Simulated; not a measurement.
# ScAlS2O8, r2SCAN: a self-consistent calculation at fixed positions

Program: an electronic-structure code (development build), plane waves with its own PAW datasets. The cell is a known structure type with other elements put in, then strained and with its atoms displaced. It was generated, and needn't be a real material.

## Input

Lengths are in Å, energies in eV and positions fractional. Keys for the starting density, mixing and convergence are left out.

```yaml
crystal:
  lattice:
    - [4.662394, -0.000516, 0.000988]
    - [-2.331644, 4.037659, -0.001262]
    - [0.00167, -0.0015, 7.88523]
  atoms:
    - { symbol: Sc, position: [0.00017, 0.991775, 0.976512] }
    - { symbol: Al, position: [0.04493, 0.049115, 0.496042] }
    - { symbol: S, position: [0.335735, 0.668898, 0.231875] }
    - { symbol: S, position: [0.674886, 0.387707, 0.760666] }
    - { symbol: O, position: [0.364138, 0.672537, 0.014419] }
    - { symbol: O, position: [0.690489, 0.362918, 0.974518] }
    - { symbol: O, position: [0.299664, 0.318161, 0.325041] }
    - { symbol: O, position: [0.611835, 0.948288, 0.311032] }
    - { symbol: O, position: [0.068411, 0.721903, 0.327144] }
    - { symbol: O, position: [0.32995, 0.37412, 0.662201] }
    - { symbol: O, position: [0.993657, 0.599416, 0.6883] }
    - { symbol: O, position: [0.718467, 0.032361, 0.694922] }
kpoints:
  mp_grid: { grid: [5, 5, 3], shift: [0.0, 0.0, 0.5] }
magnetization:
  spin_polarized: false
scf:
  occupations: { method: fermi_dirac, width: 0.0327 }
  lower_state_search: "off"
hamiltonian:
  pseudopotentials: { kind: paw }
  xc: r2scan
basis:
  ecutwfc: 500
```

## Result

- Free energy: -9033.4407 eV per cell, -752.7867 eV per atom (its zero depends on the PAW datasets)
- Energy extrapolated to zero smearing: -9033.4297 eV per cell
- Valence electrons: 74
- k-points at the start of the run: 38
- Spin: not polarised

Electrons near each atom are the smooth valence density's integral over a sphere (radii in Å: Sc 1.40, Al 1.40, S 1.32, O 0.95). The spheres may overlap, only waves up to 11 Å⁻¹ are summed, and the values aren't ionic charges.

| Atom | Electrons |
|---|---|
| Sc 1 | 9.05 |
| Al 2 | 2.43 |
| S 3 | 8.18 |
| S 4 | 7.62 |
| O 5 | 5.62 |
| O 6 | 5.66 |
| O 7 | 5.77 |
| O 8 | 5.99 |
| O 9 | 5.85 |
| O 10 | 5.67 |
| O 11 | 5.97 |
| O 12 | 5.62 |

Long-wave Fourier components of the smooth valence density, as its integral over the cell times exp(-iG·r), in electrons:

| h k l | d, Å | Re | Im |
|---|---|---|---|
| 0 0 1 | 7.885 | 5.12 | 1.94 |
| 1 -1 0 | 4.038 | 0.18 | 3.28 |
| 0 1 0 | 4.037 | -2.52 | 1.73 |
| 1 0 0 | 4.037 | 0.60 | -2.16 |
| 0 0 2 | 3.943 | -8.21 | 3.19 |
| 1 -1 1 | 3.595 | 6.36 | -0.33 |
| 0 1 -1 | 3.594 | -6.44 | 5.55 |
| 1 0 1 | 3.594 | -9.46 | 7.06 |
| 1 0 -1 | 3.593 | 11.1 | -0.13 |
| 1 -1 -1 | 3.593 | -2.93 | -1.84 |
| 0 1 1 | 3.593 | 10.1 | -2.15 |
| 1 -1 2 | 2.822 | 10.6 | -1.01 |
| 0 1 -2 | 2.821 | 3.43 | -4.79 |
| 1 0 2 | 2.821 | 2.70 | 1.26 |

This state isn't known to be the ground state.
